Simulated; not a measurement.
# SrH4Sb2, a composed functional: a self-consistent calculation at fixed positions

Program: an electronic-structure code (development build), plane waves with its own PAW datasets. The cell is a known structure type with other elements put in, then strained and with its atoms displaced. It was generated, and needn't be a real material.

## Input

Lengths are in Å, energies in eV and positions fractional. Keys for the starting density, mixing and convergence are left out.

```yaml
crystal:
  lattice:
    - [4.170283, 0.014364, -0.03134]
    - [-2.072702, 3.57957, 0.020353]
    - [-0.06345, -2.381648, 7.381575]
  atoms:
    - { symbol: Sr, position: [0.972892, 0.967401, 0.988331] }
    - { symbol: H, position: [0.099564, 0.230717, 0.419171] }
    - { symbol: H, position: [0.93774, 0.793186, 0.596082] }
    - { symbol: H, position: [0.404718, 0.890228, 0.299298] }
    - { symbol: H, position: [0.561621, 0.138444, 0.683622] }
    - { symbol: Sb, position: [0.271809, 0.492894, 0.732931] }
    - { symbol: Sb, position: [0.769936, 0.492394, 0.252175] }
kpoints:
  mp_grid: { grid: [5, 5, 3], shift: [0.5, 0.5, 0.0] }
magnetization:
  spin_polarized: false
scf:
  occupations: { method: methfessel_paxton, width: 0.0279 }
  lower_state_search: "off"
hamiltonian:
  pseudopotentials: { kind: paw }
  xc: { exchange: r2scan, correlation: pbesol }
basis:
  ecutwfc: 500
```

## Result

- Free energy: -16638.4162 eV per cell, -2376.9166 eV per atom (its zero depends on the PAW datasets)
- Energy extrapolated to zero smearing: -16638.4160 eV per cell
- Valence electrons: 44
- k-points at the start of the run: 38
- Spin: not polarised

Electrons near each atom are the smooth valence density's integral over a sphere (radii in Å: Sr 1.40, H 0.66, Sb 1.40). The spheres may overlap, only waves up to 11 Å⁻¹ are summed, and the values aren't ionic charges.

| Atom | Electrons |
|---|---|
| Sr 1 | 8.21 |
| H 2 | 0.49 |
| H 3 | 0.51 |
| H 4 | 0.52 |
| H 5 | 0.52 |
| Sb 6 | 13.04 |
| Sb 7 | 13.06 |

Long-wave Fourier components of the smooth valence density, as its integral over the cell times exp(-iG·r), in electrons:

| h k l | d, Å | Re | Im |
|---|---|---|---|
| 0 0 1 | 7.384 | 4.52 | 0.56 |
| 0 0 2 | 3.692 | -15.1 | -1.26 |
| 1 0 0 | 3.562 | 5.30 | 0.76 |
| 1 -1 0 | 3.556 | 5.17 | -0.51 |
| 0 1 -1 | 3.539 | 5.85 | 0.85 |
| 1 0 -1 | 3.449 | -13.6 | 4.11 |
| 0 1 0 | 3.415 | -13.1 | 0.07 |
| 1 -1 1 | 3.405 | -13.5 | 3.01 |
| 1 -1 -1 | 3.035 | 20.9 | -4.51 |
| 1 0 1 | 3.012 | 20.7 | -0.19 |
| 0 1 -2 | 3.007 | 21.1 | -0.58 |
| 1 0 -2 | 2.817 | 6.61 | -0.37 |
| 0 1 1 | 2.791 | 4.60 | 1.32 |
| 1 -1 2 | 2.772 | 6.11 | 0.55 |

This state isn't known to be the ground state.
